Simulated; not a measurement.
# KZn4P3, PBE: a self-consistent calculation at fixed positions

Program: an electronic-structure code (development build), plane waves with its own PAW datasets. The cell is a known structure type with other elements put in, then strained and with its atoms displaced. It was generated, and needn't be a real material.

## Input

Lengths are in Å, energies in eV and positions fractional. Keys for the starting density, mixing and convergence are left out.

```yaml
crystal:
  lattice:
    - [4.132701, 0.010034, 0.012628]
    - [0.010034, 4.066855, 0.03928]
    - [0.031323, 0.097433, 10.214017]
  atoms:
    - { symbol: K, position: [0.981598, 0.992279, 0.514367] }
    - { symbol: Zn, position: [0.941903, 0.532373, 0.164626] }
    - { symbol: Zn, position: [0.510687, 0.000211, 0.161217] }
    - { symbol: Zn, position: [0.967583, 0.464945, 0.840489] }
    - { symbol: Zn, position: [0.540207, 0.961344, 0.84725] }
    - { symbol: P, position: [0.507354, 0.489136, 0.282554] }
    - { symbol: P, position: [0.466242, 0.547793, 0.709221] }
    - { symbol: P, position: [0.003629, 0.991488, 0.005184] }
kpoints:
  mp_grid: { grid: [4, 5, 2], shift: [0.5, 0.5, 0.0] }
magnetization:
  spin_polarized: false
scf:
  occupations: { method: fermi_dirac }
  lower_state_search: "off"
hamiltonian:
  pseudopotentials: { kind: paw }
  xc: pbe
basis:
  ecutwfc: 420
```

## Result

- Free energy: -17082.8687 eV per cell, -2135.3586 eV per atom (its zero depends on the PAW datasets)
- Energy extrapolated to zero smearing: -17082.8684 eV per cell
- Valence electrons: 72
- k-points at the start of the run: 20
- Spin: not polarised

Electrons near each atom are the smooth valence density's integral over a sphere (radii in Å: K 1.40, Zn 1.40, P 1.39). The spheres may overlap, only waves up to 11 Å⁻¹ are summed, and the values aren't ionic charges.

| Atom | Electrons |
|---|---|
| K 1 | 7.79 |
| Zn 2 | 11.44 |
| Zn 3 | 11.37 |
| Zn 4 | 11.26 |
| Zn 5 | 11.35 |
| P 6 | 4.66 |
| P 7 | 4.53 |
| P 8 | 4.58 |

Long-wave Fourier components of the smooth valence density, as the integral over the cell of the density times exp(-iG·r), in electrons:

| h k l | d, Å | Re | Im |
|---|---|---|---|
| 0 0 1 | 10.213 | 19.0 | 0.03 |
| 0 0 2 | 5.106 | -13.5 | -1.10 |
| 1 0 0 | 4.133 | 2.67 | 8.70 |
| 0 1 0 | 4.066 | 3.43 | 3.31 |
| 1 0 1 | 3.839 | -2.18 | 5.07 |
| 1 0 -1 | 3.823 | -3.25 | 2.52 |
| 0 1 1 | 3.803 | -1.00 | 1.13 |
| 0 1 -1 | 3.753 | -2.01 | 0.54 |
| 0 0 3 | 3.404 | -35.5 | 3.75 |
| 1 0 2 | 3.222 | 9.74 | -2.82 |
| 0 1 2 | 3.211 | 13.6 | -1.87 |
| 1 0 -2 | 3.203 | 10.7 | -1.96 |
| 0 1 -2 | 3.152 | 9.89 | 0.26 |
| 1 1 0 | 2.905 | -22.3 | -3.37 |

This state isn't known to be the ground state.
